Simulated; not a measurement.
# Al12Ag6Ca, a composed functional: a self-consistent calculation at fixed positions

Program: an electronic-structure code (development build), plane waves with its own PAW datasets. The system is an isolated atom, molecule or cluster in a periodic box.

## Input

Lengths are in Å, energies in eV and positions fractional. Keys for the starting density, mixing and convergence are left out.

```yaml
crystal:
  lattice:
    - [17.006202, 0.0, 0.0]
    - [0.0, 17.006202, 0.0]
    - [0.0, 0.0, 17.006202]
  atoms:
    - { symbol: Al, position: [0.58115956, 0.3552115, 0.365896226] }
    - { symbol: Al, position: [0.41884044, 0.3552115, 0.365896226] }
    - { symbol: Ag, position: [0.5, 0.30835407, 0.49640982] }
    - { symbol: Al, position: [0.41518909, 0.642680395, 0.365896226] }
    - { symbol: Al, position: [0.33402953, 0.502108105, 0.365896226] }
    - { symbol: Ag, position: [0.33402953, 0.595822965, 0.49640982] }
    - { symbol: Al, position: [0.33402953, 0.497891895, 0.634103774] }
    - { symbol: Al, position: [0.41518909, 0.357319605, 0.634103774] }
    - { symbol: Ag, position: [0.33402953, 0.404177035, 0.50359018] }
    - { symbol: Al, position: [0.66597047, 0.502108105, 0.365896226] }
    - { symbol: Al, position: [0.58481091, 0.642680395, 0.365896226] }
    - { symbol: Ag, position: [0.66597047, 0.595822965, 0.49640982] }
    - { symbol: Al, position: [0.66597047, 0.497891895, 0.634103774] }
    - { symbol: Al, position: [0.58481091, 0.357319605, 0.634103774] }
    - { symbol: Ag, position: [0.66597047, 0.404177035, 0.50359018] }
    - { symbol: Al, position: [0.41884044, 0.6447885, 0.634103774] }
    - { symbol: Al, position: [0.58115956, 0.6447885, 0.634103774] }
    - { symbol: Ca, position: [0.5, 0.5, 0.5] }
    - { symbol: Ag, position: [0.5, 0.69164593, 0.50359018] }
kpoints:
  mp_grid: { grid: [1, 1, 1], shift: [0.0, 0.0, 0.0] }
magnetization:
  spin_polarized: false
scf:
  occupations: { method: fermi_dirac }
  lower_state_search: "off"
hamiltonian:
  pseudopotentials: { kind: paw }
  xc: { exchange: r2scan, correlation: pbesol }
basis:
  ecutwfc: 500
```

## Result

- Free energy: -53987.6027 eV per cell, -2841.4528 eV per atom (its zero depends on the PAW datasets)
- Energy extrapolated to zero smearing: -53987.2579 eV per cell
- Valence electrons: 160
- k-points at the start of the run: 1
- Spin: not polarised

Electrons near each atom are the smooth valence density's integral over a sphere (radii in Å: Al 1.40, Ag 1.40, Ca 1.40). The spheres may overlap, only waves up to 11 Å⁻¹ are summed, and the values aren't ionic charges.

| Atom | Electrons |
|---|---|
| Al 1 | 1.74 |
| Al 2 | 1.74 |
| Ag 3 | 18.01 |
| Al 4 | 1.74 |
| Al 5 | 1.74 |
| Ag 6 | 18.01 |
| Al 7 | 1.74 |
| Al 8 | 1.74 |
| Ag 9 | 18.01 |
| Al 10 | 1.74 |
| Al 11 | 1.74 |
| Ag 12 | 18.01 |
| Al 13 | 1.74 |
| Al 14 | 1.74 |
| Ag 15 | 18.01 |
| Al 16 | 1.74 |
| Al 17 | 1.74 |
| Ca 18 | 8.30 |
| Ag 19 | 18.01 |

Long-wave Fourier components of the smooth valence density, as its integral over the cell times exp(-iG·r), in electrons:

| h k l | d, Å | Re | Im |
|---|---|---|---|
| 0 0 1 | 17.006 | -145 | 0.00 |
| 0 1 0 | 17.006 | -110 | 0.00 |
| 1 0 0 | 17.006 | -110 | 0.00 |
| 0 1 1 | 12.025 | 99.8 | 0.00 |
| 0 1 -1 | 12.025 | 99.3 | 0.00 |
| 1 0 1 | 12.025 | 99.6 | 0.00 |
| 1 0 -1 | 12.025 | 99.6 | 0.00 |
| 1 1 0 | 12.025 | 70.5 | 0.00 |
| 1 -1 0 | 12.025 | 70.5 | 0.00 |
| 1 1 1 | 9.819 | -62.9 | 0.00 |
| 1 1 -1 | 9.819 | -63.6 | 0.00 |
| 1 -1 1 | 9.819 | -63.6 | 0.00 |
| 1 -1 -1 | 9.819 | -62.9 | 0.00 |
| 0 0 2 | 8.503 | 113 | 0.00 |

This state isn't known to be the ground state.
